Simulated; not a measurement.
# Cr2O8V2, LDA: a self-consistent calculation at fixed positions

Program: an electronic-structure code (development build), plane waves with its own PAW datasets. The cell is strained, with displaced atoms. It was generated, and needn't be a real material.

## Input

Lengths are in Å, energies in eV and positions fractional. Keys for the starting density, mixing and convergence are left out.

```yaml
crystal:
  lattice:
    - [2.8476629, 4.12438762, -0.04034969]
    - [2.81397795, -4.10153701, 0.03201706]
    - [0.0089447, 0.05269689, -6.03367939]
  atoms:
    - { symbol: Cr, position: [0.98980922, 0.9943145, 0.01976779] }
    - { symbol: Cr, position: [0.9952057, 0.99828984, 0.49686557] }
    - { symbol: O, position: [0.24274357, 0.73970361, 0.96161793] }
    - { symbol: O, position: [0.76898436, 0.25533877, 0.47101432] }
    - { symbol: O, position: [0.74185028, 0.22654016, 0.01870603] }
    - { symbol: O, position: [0.23041317, 0.7600167, 0.51450929] }
    - { symbol: O, position: [0.72941748, 0.77487177, 0.74932174] }
    - { symbol: O, position: [0.26067574, 0.21803672, 0.25843076] }
    - { symbol: O, position: [0.77378137, 0.72380051, 0.23985722] }
    - { symbol: O, position: [0.24591472, 0.29014857, 0.7493284] }
    - { symbol: V, position: [0.33327355, 0.64645462, 0.74122536] }
    - { symbol: V, position: [0.64915039, 0.34110489, 0.25393056] }
kpoints:
  mp_grid: { grid: [4, 4, 3], shift: [0.5, 0.5, 0.0] }
magnetization:
  spin_polarized: false
scf:
  occupations: { method: fermi_dirac, width: 0.0323 }
  lower_state_search: "off"
hamiltonian:
  pseudopotentials: { kind: paw }
  xc: lda
basis:
  ecutwfc: 420
```

## Result

- Free energy: -16810.4488 eV per cell, -1400.8707 eV per atom (its zero depends on the PAW datasets)
- Energy extrapolated to zero smearing: -16810.4201 eV per cell
- Valence electrons: 102
- k-points at the start of the run: 24
- Spin: not polarised

Electrons near each atom are the smooth valence density's integral over a sphere (radii in Å: Cr 1.40, O 0.95, V 1.40). The spheres may overlap, only waves up to 11 Å⁻¹ are summed, and the values aren't ionic charges.

| Atom | Electrons |
|---|---|
| Cr 1 | 13.65 |
| Cr 2 | 13.73 |
| O 3 | 5.87 |
| O 4 | 5.80 |
| O 5 | 5.71 |
| O 6 | 5.74 |
| O 7 | 5.61 |
| O 8 | 5.67 |
| O 9 | 5.69 |
| O 10 | 5.71 |
| V 11 | 15.71 |
| V 12 | 15.11 |

Long-wave Fourier components of the smooth valence density, as its integral over the cell times exp(-iG·r), in electrons:

| h k l | d, Å | Re | Im |
|---|---|---|---|
| 0 0 1 | 6.033 | -1.07 | -1.54 |
| 1 0 0 | 4.681 | 12.6 | 0.35 |
| 0 1 0 | 4.646 | 11.2 | 0.27 |
| 1 -1 0 | 4.112 | 13.7 | 0.41 |
| 1 0 1 | 3.721 | 17.8 | -0.16 |
| 0 1 -1 | 3.695 | 18.8 | 3.31 |
| 1 0 -1 | 3.676 | -19.5 | 2.93 |
| 0 1 1 | 3.668 | -17.7 | -2.38 |
| 1 -1 1 | 3.426 | -21.4 | -0.94 |
| 1 -1 -1 | 3.371 | 21.6 | 2.63 |
| 0 0 2 | 3.017 | 0.84 | -0.79 |
| 1 1 0 | 2.831 | 33.3 | 4.14 |
| 1 1 1 | 2.566 | -2.91 | 0.91 |
| 1 1 -1 | 2.560 | 1.33 | 3.06 |

This state isn't known to be the ground state.
